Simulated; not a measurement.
# Fe10Y2, PBE +U: a self-consistent calculation at fixed positions

Program: an electronic-structure code (development build), plane waves with its own PAW datasets. The cell is disordered. It was generated, and needn't be a real material.

## Input

Lengths are in Å, energies in eV and positions fractional. Keys for the starting density, mixing and convergence are left out.

```yaml
crystal:
  lattice:
    - [5.762865, -3.782855, -0.350188]
    - [1.405481, 4.340827, -0.39195]
    - [0.38097, -0.544034, 6.12606]
  atoms:
    - { symbol: Fe, position: [0.348607, 0.098554, 0.720144] }
    - { symbol: Fe, position: [0.477014, 0.727613, 0.948751] }
    - { symbol: Fe, position: [0.900246, 0.319532, 0.144215] }
    - { symbol: Fe, position: [0.671864, 0.693878, 0.619114] }
    - { symbol: Fe, position: [0.639064, 0.574313, 0.229757] }
    - { symbol: Fe, position: [0.687136, 0.180911, 0.832054] }
    - { symbol: "Y", position: [0.015051, 0.083708, 0.479297] }
    - { symbol: "Y", position: [0.01895, 0.654354, 0.810874] }
    - { symbol: Fe, position: [0.63471, 0.136453, 0.43013] }
    - { symbol: Fe, position: [0.327273, 0.595566, 0.521546] }
    - { symbol: Fe, position: [0.225055, 0.209035, 0.085301] }
    - { symbol: Fe, position: [0.203806, 0.722036, 0.202097] }
kpoints:
  mp_grid: { grid: [3, 4, 3], shift: [0.0, 0.5, 0.0] }
magnetization:
  spin_polarized: false
scf:
  occupations: { method: fermi_dirac, width: 0.0764 }
  lower_state_search: "off"
hamiltonian:
  pseudopotentials: { kind: paw }
  xc: pbe
  hubbard:
    projectors: all-electron-ortho-atomic
    sites: [{ species: Fe, l: d, u_eff: 2.51 }]
basis:
  ecutwfc: 420
```

## Result

- Free energy: -52466.6019 eV per cell, -4372.2168 eV per atom (its zero depends on the PAW datasets)
- Energy extrapolated to zero smearing: -52466.3689 eV per cell
- Valence electrons: 182
- k-points at the start of the run: 18
- Spin: not polarised

Electrons near each atom are the smooth valence density's integral over a sphere (radii in Å: Fe 1.40, Y 1.40). The spheres may overlap, only waves up to 11 Å⁻¹ are summed, and the values aren't ionic charges.

| Atom | Electrons |
|---|---|
| Fe 1 | 15.76 |
| Fe 2 | 15.67 |
| Fe 3 | 15.83 |
| Fe 4 | 15.92 |
| Fe 5 | 15.60 |
| Fe 6 | 15.82 |
| Y 7 | 9.17 |
| Y 8 | 9.13 |
| Fe 9 | 15.62 |
| Fe 10 | 15.74 |
| Fe 11 | 15.72 |
| Fe 12 | 15.90 |

Eigenvalues of the Hubbard occupation matrices (for one spin):

- Fe 1 3d: 0.53 0.63 0.70 0.78 0.85
- Fe 2 3d: 0.54 0.68 0.72 0.74 0.80
- Fe 3 3d: 0.58 0.64 0.70 0.74 0.82
- Fe 4 3d: 0.53 0.59 0.72 0.81 0.84
- Fe 5 3d: 0.55 0.59 0.70 0.76 0.86
- Fe 6 3d: 0.57 0.65 0.71 0.72 0.83
- Fe 9 3d: 0.48 0.56 0.72 0.80 0.90
- Fe 10 3d: 0.54 0.62 0.71 0.78 0.84
- Fe 11 3d: 0.54 0.59 0.72 0.78 0.83
- Fe 12 3d: 0.56 0.64 0.69 0.77 0.83

Long-wave Fourier components of the smooth valence density, as its integral over the cell times exp(-iG·r), in electrons:

| h k l | d, Å | Re | Im |
|---|---|---|---|
| 1 0 0 | 6.667 | -25.4 | -0.21 |
| 0 0 1 | 6.092 | 2.20 | -2.92 |
| 1 0 1 | 4.523 | 5.77 | -25.4 |
| 1 0 -1 | 4.472 | 12.9 | 8.36 |
| 0 1 0 | 4.378 | -6.62 | -0.14 |
| 1 -1 0 | 4.181 | -12.6 | 11.4 |
| 0 1 -1 | 3.822 | -1.54 | -25.8 |
| 1 -1 1 | 3.702 | -0.55 | -1.26 |
| 0 1 1 | 3.338 | -6.59 | 10.1 |
| 2 0 0 | 3.333 | -24.6 | -19.1 |
| 1 1 0 | 3.295 | 11.2 | -19.2 |
| 1 -1 -1 | 3.238 | -14.4 | -2.49 |
| 2 -1 0 | 3.053 | -9.64 | -12.0 |
| 0 0 2 | 3.046 | -4.69 | -18.8 |

This state isn't known to be the ground state.
